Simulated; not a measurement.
# K2Zn2P2, a composed functional: a self-consistent calculation at fixed positions

Program: an electronic-structure code (development build), plane waves with its own PAW datasets. The cell is a known structure type with other elements put in, at an estimated volume. It was generated, and needn't be a real material.

## Input

Lengths are in Å, energies in eV and positions fractional. Keys for the starting density, mixing and convergence are left out.

```yaml
crystal:
  lattice:
    - [4.292656, 0.0, 0.0]
    - [-2.146328, 3.717553, 0.0]
    - [0.0, 0.0, 9.927948]
  atoms:
    - { symbol: K, position: [0.0, 0.0, 0.0] }
    - { symbol: K, position: [0.0, 0.0, 0.5] }
    - { symbol: Zn, position: [0.3333, 0.6667, 0.75] }
    - { symbol: Zn, position: [0.6666, 0.3333, 0.25] }
    - { symbol: P, position: [0.3333, 0.6667, 0.25] }
    - { symbol: P, position: [0.6666, 0.3333, 0.75] }
kpoints:
  mp_grid: { grid: [3, 3, 1], shift: [0, 0, 0] }
magnetization:
  spin_polarized: false
scf:
  occupations: { method: fermi_dirac, width: 0.033 }
hamiltonian:
  pseudopotentials: { kind: paw }
  xc: { preset: r2scan0, exx: 0.063 }
basis:
  ecutwfc: 500
```

## Result

The hybrid ran on the mesh above. Its free energy and density were then corrected to a 5×5×2 mesh, by adding the change that an r2SCAN run showed between the two meshes.

- Free energy: -11256.8586 eV per cell, -1876.1431 eV per atom (its zero depends on the PAW datasets)
- Valence electrons: 52
- k-points at the start of the run: 4
- Spin: not polarised

Electrons near each atom are the smooth valence density's integral over a sphere (radii in Å: K 1.40, Zn 1.40, P 1.39). The spheres may overlap, only waves up to 11 Å⁻¹ are summed, and the values aren't ionic charges.

| Atom | Electrons |
|---|---|
| K 1 | 7.84 |
| K 2 | 7.84 |
| Zn 3 | 11.20 |
| Zn 4 | 11.20 |
| P 5 | 4.44 |
| P 6 | 4.44 |

Long-wave Fourier components of the smooth valence density, as its integral over the cell times exp(-iG·r), in electrons:

| h k l | d, Å | Re | Im |
|---|---|---|---|
| 0 0 2 | 4.964 | -14.0 | 0.00 |
| 0 1 0 | 3.718 | -0.10 | 0.00 |
| 1 0 0 | 3.718 | -0.11 | 0.00 |
| 1 -1 0 | 3.718 | -0.11 | 0.00 |
| 0 1 1 | 3.482 | -11.4 | 0.00 |
| 0 1 -1 | 3.482 | 11.4 | 0.00 |
| 1 0 1 | 3.482 | 11.4 | 0.00 |
| 1 0 -1 | 3.482 | -11.4 | 0.00 |
| 1 -1 1 | 3.482 | -11.4 | 0.00 |
| 1 -1 -1 | 3.482 | 11.4 | 0.00 |
| 0 1 2 | 2.976 | 20.2 | 0.00 |
| 0 1 -2 | 2.976 | 20.2 | 0.00 |
| 1 0 2 | 2.976 | 20.2 | 0.00 |
| 1 0 -2 | 2.976 | 20.2 | 0.00 |

This state isn't known to be the ground state.
